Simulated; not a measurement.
# FeV, r2SCAN: a self-consistent calculation at fixed positions

Program: an electronic-structure code (development build), plane waves with its own PAW datasets. The system is an isolated atom, molecule or cluster in a periodic box.

## Input

Lengths are in Å, energies in eV and positions fractional. Keys for the starting density, mixing and convergence are left out.

```yaml
crystal:
  lattice:
    - [12.671026, 0.0, 0.0]
    - [0.0, 10.119093, 0.0]
    - [0.0, 0.0, 9.392809]
  atoms:
    - { symbol: Fe, position: [0.336592819, 0.580242892, 0.516929242], spin: 4.0 }
    - { symbol: V, position: [0.663407181, 0.419757108, 0.483070758], spin: 3.0 }
kpoints:
  mp_grid: { grid: [1, 1, 1], shift: [0.0, 0.0, 0.0] }
magnetization:
  spin_polarized: true
scf:
  occupations: { method: fermi_dirac }
hamiltonian:
  pseudopotentials: { kind: paw }
  xc: r2scan
basis:
  ecutwfc: 500
```

## Result

- Free energy: -7393.8626 eV per cell, -3696.9313 eV per atom (its zero depends on the PAW datasets)
- Energy extrapolated to zero smearing: -7393.8065 eV per cell
- Valence electrons: 29
- k-points at the start of the run: 1
- Spin: collinear
- Total spin moment of the cell: about -1.0 μB

Electrons near each atom are the smooth valence density's integral over a sphere (radii in Å: Fe 1.40, V 1.40). The spheres may overlap, only waves up to 11 Å⁻¹ are summed, and the values aren't ionic charges. The spin moments are the program's own, from other spheres that don't overlap.

| Atom | Electrons | Spin moment, μB |
|---|---|---|
| Fe 1 | 14.70 | 3.83 |
| V 2 | 11.62 | -4.35 |

Long-wave Fourier components of the smooth valence density, as its integral over the cell times exp(-iG·r), in electrons:

| h k l | d, Å | Re | Im |
|---|---|---|---|
| 1 0 0 | 12.671 | -14.6 | -2.76 |
| 0 1 0 | 10.119 | -24.3 | 1.54 |
| 0 0 1 | 9.393 | -27.4 | 0.34 |
| 1 1 0 | 7.907 | 23.4 | 1.57 |
| 1 -1 0 | 7.907 | 1.10 | 3.19 |
| 1 0 1 | 7.546 | 16.3 | 2.53 |
| 1 0 -1 | 7.546 | 11.4 | 2.90 |
| 0 1 1 | 6.884 | 21.7 | -1.79 |
| 0 1 -1 | 6.884 | 24.4 | -1.24 |
| 2 0 0 | 6.335 | -12.0 | 2.82 |
| 1 1 1 | 6.049 | -23.6 | -1.24 |
| 1 1 -1 | 6.049 | -20.8 | -1.87 |
| 1 -1 1 | 6.049 | -3.78 | -3.15 |
| 1 -1 -1 | 6.049 | 1.69 | -3.11 |

A later search on this cell and these settings reached a state 28 meV per atom lower, so the state above isn't the ground state.
